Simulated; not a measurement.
# Y2Rb2S4, PBE: a self-consistent calculation at fixed positions

Program: an electronic-structure code (development build), plane waves with its own PAW datasets. The cell is strained, with displaced atoms. It was generated, and needn't be a real material.

## Input

Lengths are in Å, energies in eV and positions fractional. Keys for the starting density, mixing and convergence are left out.

```yaml
crystal:
  lattice:
    - [6.273243, 3.610453, -0.018183]
    - [-2.089848, 3.608318, 0.003525]
    - [2.07066, 1.199353, 7.834024]
  atoms:
    - { symbol: "Y", position: [0.009193, 0.554103, 0.490436] }
    - { symbol: "Y", position: [0.481188, 0.014623, 0.489253] }
    - { symbol: Rb, position: [0.009016, 0.012743, 0.962557] }
    - { symbol: Rb, position: [0.432886, 0.49822, 0.003336] }
    - { symbol: S, position: [0.230187, 0.506772, 0.657016] }
    - { symbol: S, position: [0.780775, 0.944218, 0.699941] }
    - { symbol: S, position: [0.205374, 0.017312, 0.306823] }
    - { symbol: S, position: [0.678921, 0.507284, 0.34835] }
kpoints:
  mp_grid: { grid: [3, 4, 3], shift: [0.0, 0.0, 0.5] }
magnetization:
  spin_polarized: false
scf:
  occupations: { method: fermi_dirac, width: 0.0126 }
  lower_state_search: "off"
hamiltonian:
  pseudopotentials: { kind: paw }
  xc: pbe
basis:
  ecutwfc: 420
```

## Result

- Free energy: -17853.8809 eV per cell, -2231.7351 eV per atom (its zero depends on the PAW datasets)
- Energy extrapolated to zero smearing: -17853.8809 eV per cell
- Valence electrons: 64
- k-points at the start of the run: 19
- Spin: not polarised

Electrons near each atom are the smooth valence density's integral over a sphere (radii in Å: Y 1.40, Rb 1.40, S 1.32). The spheres may overlap, only waves up to 11 Å⁻¹ are summed, and the values aren't ionic charges.

| Atom | Electrons |
|---|---|
| Y 1 | 8.98 |
| Y 2 | 8.81 |
| Rb 3 | 7.47 |
| Rb 4 | 7.46 |
| S 5 | 5.48 |
| S 6 | 5.31 |
| S 7 | 5.41 |
| S 8 | 5.40 |

Long-wave Fourier components of the smooth valence density, as the integral over the cell of the density times exp(-iG·r), in electrons:

| h k l | d, Å | Re | Im |
|---|---|---|---|
| 0 0 1 | 7.840 | -13.6 | 0.66 |
| 1 0 0 | 6.928 | 1.58 | -5.36 |
| 1 0 1 | 6.150 | -1.08 | 2.36 |
| 1 0 -1 | 4.575 | 1.73 | -4.60 |
| 0 1 0 | 4.170 | 0.04 | 2.56 |
| 1 0 2 | 3.935 | -3.13 | -2.85 |
| 0 0 2 | 3.920 | 14.7 | 4.31 |
| 0 1 1 | 3.684 | -0.02 | -1.50 |
| 0 1 -1 | 3.679 | 2.77 | -3.45 |
| 1 -1 0 | 3.578 | 2.00 | -0.76 |
| 2 0 1 | 3.574 | -2.94 | 3.80 |
| 1 1 0 | 3.568 | -1.09 | 3.98 |
| 2 0 0 | 3.464 | 8.68 | -0.20 |
| 1 -1 1 | 3.454 | 8.35 | 5.60 |

This state isn't known to be the ground state.
